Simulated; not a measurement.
# Ti2Al4, PBE +U with spin-orbit coupling: a self-consistent calculation at fixed positions

Program: an electronic-structure code (development build), plane waves with its own PAW datasets. The cell is a known structure type with other elements put in, at an estimated volume. It was generated, and needn't be a real material.

## Input

Lengths are in Å, energies in eV and positions fractional. Keys for the starting density, mixing and convergence are left out.

```yaml
crystal:
  lattice:
    - [0.0, 0.0, 4.9227979]
    - [3.06198604, -3.06198604, 2.46139945]
    - [3.06198604, 3.06198604, -2.46139945]
  atoms:
    - { symbol: Ti, position: [0.25, 0.0, 0.0], spin: 1, spin_axis: [0.0, 0.0, 1.0] }
    - { symbol: Ti, position: [0.75, 0.0, 0.0], spin: 1, spin_axis: [0.0, 0.0, 1.0] }
    - { symbol: Al, position: [0.6581, 0.5, 0.8162] }
    - { symbol: Al, position: [0.1581, 0.1838, 0.5] }
    - { symbol: Al, position: [0.3419, 0.5, 0.1838] }
    - { symbol: Al, position: [0.8419, 0.8162, 0.5] }
kpoints:
  mp_grid: { grid: [5, 4, 4], shift: [0.5, 0.5, 0.5] }
magnetization:
  noncollinear: true
  spin_orbit: true
scf:
  occupations: { method: fermi_dirac }
hamiltonian:
  pseudopotentials: { kind: paw_fr }
  xc: pbe
  hubbard:
    projectors: all-electron-ortho-atomic
    sites: [{ species: Ti, l: d, u_eff: 2.28 }]
basis:
  ecutwfc: 420
```

## Result

- Free energy: -7142.8913 eV per cell, -1190.4819 eV per atom (its zero depends on the PAW datasets)
- Energy extrapolated to zero smearing: -7142.8217 eV per cell
- Valence electrons: 36
- k-points at the start of the run: 26
- Spin: spinor wavefunctions
- Total spin moment of the cell: about (0.0, 0.0, 2.8) μB

Electrons near each atom are the smooth valence density's integral over a sphere (radii in Å: Ti 1.40, Al 1.40). The spheres may overlap, only waves up to 11 Å⁻¹ are summed, and the values aren't ionic charges. The spin moments are the program's own, under a smooth weight round each atom that overlaps its neighbours', so an atom can show some of a neighbour's spin and they needn't add up to the total.

| Atom | Electrons | Spin moment (x, y, z), μB |
|---|---|---|
| Ti 1 | 11.48 | 0.00, 0.00, 0.94 |
| Ti 2 | 11.48 | 0.00, 0.00, 0.94 |
| Al 3 | 2.29 | 0.00, 0.00, 0.08 |
| Al 4 | 2.29 | 0.00, 0.00, 0.08 |
| Al 5 | 2.29 | 0.00, 0.00, 0.08 |
| Al 6 | 2.29 | 0.00, 0.00, 0.08 |

Eigenvalues of the Hubbard occupation matrices (spin and orbital together):

- Ti 1 3d: 0.08 0.15 0.16 0.29 0.31 0.31 0.38 0.38 0.55 0.58
- Ti 2 3d: 0.08 0.15 0.16 0.29 0.31 0.31 0.38 0.38 0.55 0.58

Long-wave Fourier components of the smooth valence density, as its integral over the cell times exp(-iG·r), in electrons:

| h k l | d, Å | Re | Im |
|---|---|---|---|
| 0 0 1 | 4.330 | 17.0 | 0.00 |
| 0 1 0 | 4.330 | 17.0 | 0.00 |
| 0 1 1 | 3.062 | 13.9 | 0.00 |
| 0 1 -1 | 3.062 | 13.9 | 0.00 |
| 2 1 -1 | 2.461 | -11.6 | 0.00 |
| 1 0 -2 | 2.393 | 0.17 | 0.00 |
| 1 1 1 | 2.393 | 0.18 | 0.00 |
| 1 1 -2 | 2.393 | -0.18 | 0.00 |
| 1 2 0 | 2.393 | -0.17 | 0.00 |
| 1 2 -1 | 2.393 | 0.18 | 0.00 |
| 1 -1 -1 | 2.393 | -0.18 | 0.00 |
| 1 0 1 | 2.393 | -0.18 | 0.00 |
| 1 -1 0 | 2.393 | 0.18 | 0.00 |
| 0 0 2 | 2.165 | 10.5 | 0.00 |

This state isn't known to be the ground state.
